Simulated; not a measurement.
# O2La2Sb, CAM-B3LYP: a self-consistent calculation at fixed positions

Program: an electronic-structure code (development build), plane waves with its own PAW datasets. The cell is a known structure type with other elements put in, then strained and with its atoms displaced. It was generated, and needn't be a real material.

## Input

Lengths are in Å, energies in eV and positions fractional. Keys for the starting density, mixing and convergence are left out.

```yaml
crystal:
  lattice:
    - [-0.001484, 3.970084, 0.020512]
    - [3.919013, -0.001484, 0.014103]
    - [1.936447, 1.951839, -6.386304]
  atoms:
    - { symbol: O, position: [0.256498, 0.754518, 0.497211] }
    - { symbol: O, position: [0.747376, 0.255931, 0.496681] }
    - { symbol: La, position: [0.350615, 0.345427, 0.317699] }
    - { symbol: La, position: [0.658287, 0.65722, 0.681614] }
    - { symbol: Sb, position: [0.004195, 0.016588, 0.993952] }
kpoints:
  mp_grid: { grid: [3, 3, 2], shift: [0, 0, 0] }
magnetization:
  spin_polarized: false
scf:
  occupations: { method: fermi_dirac }
hamiltonian:
  pseudopotentials: { kind: paw }
  xc: cam_b3lyp
basis:
  ecutwfc: 420
```

## Result

The hybrid ran on the mesh above. Its free energy and density were then corrected to a 5×5×3 mesh, by adding the change that a BLYP run showed between the two meshes.

- Free energy: -20201.3339 eV per cell, -4040.2668 eV per atom (its zero depends on the PAW datasets)
- Valence electrons: 49
- k-points at the start of the run: 10
- Spin: not polarised

Electrons near each atom are the smooth valence density's integral over a sphere (radii in Å: O 0.95, La 1.40, Sb 1.40). The spheres may overlap, only waves up to 11 Å⁻¹ are summed, and the values aren't ionic charges.

| Atom | Electrons |
|---|---|
| O 1 | 5.85 |
| O 2 | 5.86 |
| La 3 | 8.37 |
| La 4 | 8.35 |
| Sb 5 | 13.23 |

Long-wave Fourier components of the smooth valence density, as its integral over the cell times exp(-iG·r), in electrons:

| h k l | d, Å | Re | Im |
|---|---|---|---|
| 0 0 1 | 6.403 | -5.36 | 0.26 |
| 1 0 0 | 3.803 | 3.96 | -0.10 |
| 1 0 1 | 3.781 | 5.19 | 0.28 |
| 0 1 0 | 3.755 | 4.39 | -1.07 |
| 0 1 1 | 3.740 | 4.86 | -0.67 |
| 0 0 2 | 3.202 | 12.9 | 1.05 |
| 1 0 -1 | 2.922 | 16.5 | -0.79 |
| 0 1 -1 | 2.897 | 16.2 | -1.32 |
| 1 0 2 | 2.892 | 15.8 | 0.24 |
| 0 1 2 | 2.877 | 16.0 | -0.27 |
| 1 -1 0 | 2.790 | 6.65 | 0.33 |
| 1 1 1 | 2.788 | 6.61 | -0.79 |
| 1 1 0 | 2.568 | 13.6 | -1.29 |
| 1 -1 -1 | 2.560 | 13.4 | 0.37 |

This state isn't known to be the ground state.
